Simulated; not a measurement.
# Ti8C4S4, r2SCAN: a self-consistent calculation at fixed positions

Program: an electronic-structure code (development build), plane waves with its own PAW datasets. The cell is a slab in vacuum. It was generated, and needn't be a real material.

## Input

Lengths are in Å, energies in eV and positions fractional. Keys for the starting density, mixing and convergence are left out.

```yaml
crystal:
  lattice:
    - [3.330135, 0.0, 0.0]
    - [1.742467, 11.806955, 0.0]
    - [0.0, 0.0, 22.0366035]
  atoms:
    - { symbol: Ti, position: [0.740689, 0.170351, 0.47990575] }
    - { symbol: Ti, position: [0.224976, 0.189042, 0.61427813] }
    - { symbol: Ti, position: [0.028916, 0.61776, 0.4638524] }
    - { symbol: Ti, position: [0.553105, 0.693481, 0.5798897] }
    - { symbol: Ti, position: [0.608647, 0.434833, 0.4490139] }
    - { symbol: Ti, position: [0.121767, 0.485377, 0.57575302] }
    - { symbol: Ti, position: [0.892255, 0.914711, 0.43173863] }
    - { symbol: Ti, position: [0.321896, 0.980142, 0.55331459] }
    - { symbol: C, position: [0.318444, 0.038494, 0.45006025] }
    - { symbol: C, position: [0.830218, 0.087813, 0.57000805] }
    - { symbol: C, position: [0.135375, 0.505068, 0.38572187] }
    - { symbol: C, position: [0.548906, 0.55934, 0.51100905] }
    - { symbol: S, position: [0.694302, 0.25068, 0.38891986] }
    - { symbol: S, position: [0.137926, 0.292899, 0.50935527] }
    - { symbol: S, position: [0.555281, 0.751975, 0.39469046] }
    - { symbol: S, position: [0.901189, 0.834854, 0.52569056] }
kpoints:
  mp_grid: { grid: [6, 2, 1], shift: [0.5, 0.0, 0.0] }
magnetization:
  spin_polarized: false
scf:
  occupations: { method: fermi_dirac }
  lower_state_search: "off"
hamiltonian:
  pseudopotentials: { kind: paw }
  xc: r2scan
efield:
  axis: 3
  dipole_correction: true
basis:
  ecutwfc: 500
```

## Result

- Free energy: -24666.8258 eV per cell, -1541.6766 eV per atom (its zero depends on the PAW datasets)
- Energy extrapolated to zero smearing: -24666.5686 eV per cell
- Valence electrons: 136
- k-points at the start of the run: 6
- Spin: not polarised

Electrons near each atom are the smooth valence density's integral over a sphere (radii in Å: Ti 1.40, C 1.06, S 1.32). The spheres may overlap, only waves up to 11 Å⁻¹ are summed, and the values aren't ionic charges.

| Atom | Electrons |
|---|---|
| Ti 1 | 11.35 |
| Ti 2 | 10.66 |
| Ti 3 | 11.20 |
| Ti 4 | 10.70 |
| Ti 5 | 11.12 |
| Ti 6 | 10.61 |
| Ti 7 | 10.85 |
| Ti 8 | 11.16 |
| C 9 | 3.56 |
| C 10 | 3.80 |
| C 11 | 3.33 |
| C 12 | 3.97 |
| S 13 | 5.27 |
| S 14 | 5.63 |
| S 15 | 5.25 |
| S 16 | 5.63 |

Long-wave Fourier components of the smooth valence density, as the integral over the cell of the density times exp(-iG·r), in electrons:

| h k l | d, Å | Re | Im |
|---|---|---|---|
| 0 0 1 | 22.037 | -122 | 1.89 |
| 0 1 0 | 11.807 | -2.56 | -2.59 |
| 0 0 2 | 11.018 | 84.5 | -2.77 |
| 0 1 1 | 10.407 | 5.27 | 4.12 |
| 0 1 -1 | 10.407 | -1.06 | -1.36 |
| 0 1 2 | 8.056 | -4.82 | -2.96 |
| 0 1 -2 | 8.056 | 2.74 | 5.20 |
| 0 0 3 | 7.346 | -39.5 | 1.96 |
| 0 1 3 | 6.237 | 0.97 | 1.29 |
| 0 1 -3 | 6.237 | -1.01 | -6.14 |
| 0 2 0 | 5.904 | 6.91 | -12.6 |
| 0 2 1 | 5.702 | 0.66 | 9.63 |
| 0 2 -1 | 5.702 | -17.1 | 12.0 |
| 0 0 4 | 5.509 | 1.86 | 0.86 |

This state isn't known to be the ground state.
